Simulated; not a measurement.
# P2Ni2Se6, LDA with spin-orbit coupling: a self-consistent calculation at fixed positions

Program: an electronic-structure code (development build), plane waves with its own PAW datasets. The cell is a known structure type with other elements put in, at an estimated volume. It was generated, and needn't be a real material.

## Input

Lengths are in Å, energies in eV and positions fractional. Keys for the starting density, mixing and convergence are left out.

```yaml
crystal:
  lattice:
    - [6.272237, 0.0, 0.0]
    - [-3.136118, 5.431917, 0.0]
    - [-3.136118, 1.810639, 6.607624]
  atoms:
    - { symbol: P, position: [0.5569, 0.4431, 0.6707] }
    - { symbol: Ni, position: [0.8313, 0.1687, 0.4939] }
    - { symbol: Ni, position: [0.1658, 0.8342, 0.4974] }
    - { symbol: Se, position: [0.5697, 0.0582, 0.7438] }
    - { symbol: Se, position: [0.9418, 0.7677, 0.7438] }
    - { symbol: Se, position: [0.2323, 0.4303, 0.7438] }
    - { symbol: P, position: [0.4437, 0.5563, 0.3311] }
    - { symbol: Se, position: [0.4115, 0.917, 0.24] }
    - { symbol: Se, position: [0.083, 0.2545, 0.24] }
    - { symbol: Se, position: [0.7455, 0.5885, 0.24] }
kpoints:
  mp_grid: { grid: [4, 4, 3], shift: [0.5, 0.5, 0.0] }
magnetization:
  noncollinear: true
  spin_orbit: true
scf:
  occupations: { method: fermi_dirac }
hamiltonian:
  pseudopotentials: { kind: paw_fr }
  xc: lda
basis:
  ecutwfc: 420
```

## Result

- Free energy: -45299.8180 eV per cell, -4529.9818 eV per atom (its zero depends on the PAW datasets)
- Energy extrapolated to zero smearing: -45299.6809 eV per cell
- Valence electrons: 142
- k-points at the start of the run: 24
- Spin: spinor wavefunctions, with every site's spin moment under 0.01 μB

Electrons near each atom are the smooth valence density's integral over a sphere (radii in Å: P 1.39, Ni 1.38, Se 1.40). The spheres may overlap, only waves up to 11 Å⁻¹ are summed, and the values aren't ionic charges.

| Atom | Electrons |
|---|---|
| P 1 | 4.83 |
| Ni 2 | 17.24 |
| Ni 3 | 17.35 |
| Se 4 | 14.93 |
| Se 5 | 14.93 |
| Se 6 | 14.93 |
| P 7 | 5.23 |
| Se 8 | 15.03 |
| Se 9 | 15.03 |
| Se 10 | 15.03 |

Long-wave Fourier components of the smooth valence density, as its integral over the cell times exp(-iG·r), in electrons:

| h k l | d, Å | Re | Im |
|---|---|---|---|
| 0 0 1 | 6.608 | -36.4 | -0.89 |
| 0 1 0 | 5.239 | 11.4 | 3.14 |
| 1 -1 -1 | 5.239 | 11.4 | 3.14 |
| 1 0 0 | 5.239 | 11.4 | -3.14 |
| 0 1 1 | 4.763 | -13.8 | 1.63 |
| 1 -1 0 | 4.763 | -13.8 | 1.63 |
| 1 0 -1 | 4.763 | -13.8 | -1.63 |
| 1 0 1 | 3.661 | -11.5 | 1.38 |
| 1 -1 -2 | 3.661 | -11.5 | -1.38 |
| 0 1 -1 | 3.661 | -11.5 | -1.38 |
| 0 0 2 | 3.304 | -42.1 | -5.42 |
| 0 1 2 | 3.202 | 14.0 | -2.13 |
| 1 0 -2 | 3.202 | 14.0 | 2.13 |
| 1 -1 1 | 3.202 | 14.0 | -2.13 |

A later search on this cell and these settings reached a lower state, so the state above isn't the ground state.
